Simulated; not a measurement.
# Sn2Lu2Hg2, HSE06: a self-consistent calculation at fixed positions

Program: an electronic-structure code (development build), plane waves with its own PAW datasets. The cell is a known structure type with other elements put in, at an estimated volume. It was generated, and needn't be a real material.

## Input

Lengths are in Å, energies in eV and positions fractional. Keys for the starting density, mixing and convergence are left out.

```yaml
crystal:
  lattice:
    - [4.779795, 0.0, 0.0]
    - [-2.389897, 4.139426, 0.0]
    - [0.0, 0.0, 7.457924]
  atoms:
    - { symbol: Sn, position: [0.3333, 0.6667, 0.279] }
    - { symbol: Sn, position: [0.6666, 0.3333, 0.779] }
    - { symbol: Lu, position: [0.0, 0.0, 0.0] }
    - { symbol: Lu, position: [0.0, 0.0, 0.5] }
    - { symbol: Hg, position: [0.3333, 0.6667, 0.685] }
    - { symbol: Hg, position: [0.6666, 0.3333, 0.185] }
kpoints:
  mp_grid: { grid: [3, 3, 1], shift: [0, 0, 0] }
magnetization:
  spin_polarized: false
scf:
  occupations: { method: gaussian, width: 0.282 }
hamiltonian:
  pseudopotentials: { kind: paw }
  xc: hse06
basis:
  ecutwfc: 420
```

## Result

The hybrid ran on the mesh above. Its free energy and density were then corrected to a 4×4×3 mesh, by adding the change that a PBE run showed between the two meshes.

- Free energy: -69156.7014 eV per cell, -11526.1169 eV per atom (its zero depends on the PAW datasets)
- Valence electrons: 118
- k-points at the start of the run: 4
- Spin: not polarised

Electrons near each atom are the smooth valence density's integral over a sphere (radii in Å: Sn 1.40, Lu 1.40, Hg 1.40). The spheres may overlap, only waves up to 11 Å⁻¹ are summed, and the values aren't ionic charges.

| Atom | Electrons |
|---|---|
| Sn 1 | 12.34 |
| Sn 2 | 12.34 |
| Lu 3 | 22.73 |
| Lu 4 | 22.73 |
| Hg 5 | 18.76 |
| Hg 6 | 18.76 |

Long-wave Fourier components of the smooth valence density, as its integral over the cell times exp(-iG·r), in electrons:

| h k l | d, Å | Re | Im |
|---|---|---|---|
| 0 1 0 | 4.139 | 14.2 | 0.00 |
| 1 0 0 | 4.139 | 14.2 | -0.01 |
| 1 -1 0 | 4.139 | 14.2 | -0.01 |
| 0 0 2 | 3.729 | 0.12 | -14.4 |
| 0 1 1 | 3.619 | -6.69 | -12.8 |
| 0 1 -1 | 3.619 | 6.69 | -12.8 |
| 1 0 1 | 3.619 | 6.68 | 12.8 |
| 1 0 -1 | 3.619 | -6.69 | 12.8 |
| 1 -1 1 | 3.619 | -6.68 | -12.8 |
| 1 -1 -1 | 3.619 | 6.69 | -12.8 |
| 0 1 2 | 2.771 | 47.4 | 5.76 |
| 0 1 -2 | 2.771 | 47.4 | -5.76 |
| 1 0 2 | 2.771 | 47.5 | 5.77 |
| 1 0 -2 | 2.771 | 47.5 | -5.76 |

This state isn't known to be the ground state.
